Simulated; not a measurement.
# Sr2Ti2O6, r2SCAN: a self-consistent calculation at fixed positions

Program: an electronic-structure code (development build), plane waves with its own PAW datasets. The cell matches entry 9006864 of the Crystallography Open Database, at 1.016 times its volume per atom.

## Input

Lengths are in Å, energies in eV and positions fractional. Keys for the starting density, mixing and convergence are left out.

```yaml
crystal:
  lattice:
    - [3.92638122, 3.92638122, 0.0]
    - [0.0, 3.92638122, 3.92638122]
    - [3.92638122, 0.0, 3.92638122]
  atoms:
    - { symbol: Sr, position: [0.25, 0.25, 0.25] }
    - { symbol: Sr, position: [0.75, 0.75, 0.75] }
    - { symbol: Ti, position: [0.0, 0.0, 0.0] }
    - { symbol: Ti, position: [0.5, 0.5, 0.5] }
    - { symbol: O, position: [0.25, 0.75, 0.25] }
    - { symbol: O, position: [0.75, 0.25, 0.75] }
    - { symbol: O, position: [0.25, 0.25, 0.75] }
    - { symbol: O, position: [0.75, 0.75, 0.25] }
    - { symbol: O, position: [0.25, 0.75, 0.75] }
    - { symbol: O, position: [0.75, 0.25, 0.25] }
kpoints:
  mp_grid: { grid: [4, 4, 4], shift: [0.0, 0.0, 0.0] }
magnetization:
  spin_polarized: true
scf:
  occupations: { method: gaussian, width: 0.0215 }
hamiltonian:
  pseudopotentials: { kind: paw }
  xc: r2scan
basis:
  ecutwfc: 500
```

## Result

- Free energy: -15549.4300 eV per cell, -1554.9430 eV per atom (its zero depends on the PAW datasets)
- Energy extrapolated to zero smearing: -15549.4300 eV per cell
- Valence electrons: 80
- k-points at the start of the run: 8
- Spin: collinear, with every site's spin moment under 0.01 μB

Electrons near each atom are the smooth valence density's integral over a sphere (radii in Å: Sr 1.40, Ti 1.40, O 0.95). The spheres may overlap, only waves up to 11 Å⁻¹ are summed, and the values aren't ionic charges.

| Atom | Electrons |
|---|---|
| Sr 1 | 8.03 |
| Sr 2 | 8.03 |
| Ti 3 | 11.92 |
| Ti 4 | 11.92 |
| O 5 | 5.77 |
| O 6 | 5.77 |
| O 7 | 5.77 |
| O 8 | 5.77 |
| O 9 | 5.77 |
| O 10 | 5.77 |

Long-wave Fourier components of the smooth valence density, as its integral over the cell times exp(-iG·r), in electrons:

| h k l | d, Å | Re | Im |
|---|---|---|---|
| 0 1 1 | 3.926 | 15.2 | 0.00 |
| 1 0 1 | 3.926 | 15.2 | 0.00 |
| 1 1 0 | 3.926 | 15.2 | 0.00 |
| 0 1 -1 | 2.776 | 13.1 | 0.00 |
| 1 0 -1 | 2.776 | 13.1 | 0.00 |
| 1 1 2 | 2.776 | 13.1 | 0.00 |
| 1 2 1 | 2.776 | 13.1 | 0.00 |
| 1 -1 0 | 2.776 | 13.1 | 0.00 |
| 2 1 1 | 2.776 | 13.1 | 0.00 |
| 0 0 2 | 2.267 | -16.5 | 0.00 |
| 0 2 0 | 2.267 | -16.5 | 0.00 |
| 2 0 0 | 2.267 | -16.5 | 0.00 |
| 2 2 2 | 2.267 | -16.5 | 0.00 |
| 0 2 2 | 1.963 | 31.5 | 0.00 |

This state isn't known to be the ground state.
